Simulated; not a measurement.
# Ga8U8, a composed functional: a self-consistent calculation at fixed positions

Program: an electronic-structure code (development build), plane waves with its own PAW datasets. The cell matches entry 1522410 of the Crystallography Open Database, at 1.000 times its volume per atom.

## Input

Lengths are in Å, energies in eV and positions fractional. Keys for the starting density, mixing and convergence are left out.

```yaml
crystal:
  lattice:
    - [4.7, 3.8, 0.0]
    - [4.7, -3.8, 0.0]
    - [0.0, 0.0, -9.42]
  atoms:
    - { symbol: Ga, position: [0.614, 0.906, 0.75] }
    - { symbol: Ga, position: [0.386, 0.094, 0.25] }
    - { symbol: Ga, position: [0.906, 0.614, 0.25] }
    - { symbol: Ga, position: [0.094, 0.386, 0.75] }
    - { symbol: Ga, position: [0.689, 0.311, 0.882] }
    - { symbol: Ga, position: [0.311, 0.689, 0.382] }
    - { symbol: Ga, position: [0.311, 0.689, 0.118] }
    - { symbol: Ga, position: [0.689, 0.311, 0.618] }
    - { symbol: U, position: [0.3, 0.3, 0.0] }
    - { symbol: U, position: [0.7, 0.7, 0.5] }
    - { symbol: U, position: [0.7, 0.7, 0.0] }
    - { symbol: U, position: [0.3, 0.3, 0.5] }
    - { symbol: U, position: [0.0, 0.0, 0.0] }
    - { symbol: U, position: [0.0, 0.0, 0.5] }
    - { symbol: U, position: [0.212, 0.788, 0.75] }
    - { symbol: U, position: [0.788, 0.212, 0.25] }
kpoints:
  mp_grid: { grid: [3, 3, 2], shift: [0.5, 0.5, 0.5] }
magnetization:
  spin_polarized: false
scf:
  occupations: { method: fermi_dirac }
  lower_state_search: standard
hamiltonian:
  pseudopotentials: { kind: paw }
  xc: { exchange: r2scan, correlation: pbe }
basis:
  ecutwfc: 500
```

## Result

- Free energy: -143077.7348 eV per cell, -8942.3584 eV per atom (its zero depends on the PAW datasets)
- Energy extrapolated to zero smearing: -143077.1656 eV per cell
- Valence electrons: 216
- k-points at the start of the run: 4
- Spin: not polarised

Electrons near each atom are the smooth valence density's integral over a sphere (radii in Å: Ga 1.40, U 1.40). The spheres may overlap, only waves up to 11 Å⁻¹ are summed, and the values aren't ionic charges.

| Atom | Electrons |
|---|---|
| Ga 1 | 12.41 |
| Ga 2 | 12.41 |
| Ga 3 | 12.41 |
| Ga 4 | 12.41 |
| Ga 5 | 12.55 |
| Ga 6 | 12.55 |
| Ga 7 | 12.55 |
| Ga 8 | 12.55 |
| U 9 | 11.16 |
| U 10 | 11.16 |
| U 11 | 11.16 |
| U 12 | 11.16 |
| U 13 | 11.49 |
| U 14 | 11.49 |
| U 15 | 11.13 |
| U 16 | 11.13 |

Long-wave Fourier components of the smooth valence density, as the integral over the cell of the density times exp(-iG·r), in electrons:

| h k l | d, Å | Re | Im |
|---|---|---|---|
| 0 1 0 | 5.910 | -2.14 | 0.00 |
| 1 0 0 | 5.910 | -2.14 | 0.00 |
| 0 1 1 | 5.006 | 11.3 | 0.00 |
| 0 1 -1 | 5.006 | -11.3 | 0.00 |
| 1 0 1 | 5.006 | -11.3 | 0.00 |
| 1 0 -1 | 5.006 | 11.3 | 0.00 |
| 0 0 2 | 4.710 | -2.68 | 0.00 |
| 1 1 0 | 4.700 | 7.53 | 0.00 |
| 1 -1 0 | 3.800 | -7.79 | 0.00 |
| 0 1 2 | 3.683 | -0.59 | 0.00 |
| 0 1 -2 | 3.683 | -0.59 | 0.00 |
| 1 0 2 | 3.683 | -0.59 | 0.00 |
| 1 0 -2 | 3.683 | -0.59 | 0.00 |
| 1 -1 1 | 3.524 | -13.3 | 0.00 |

This state isn't known to be the ground state.
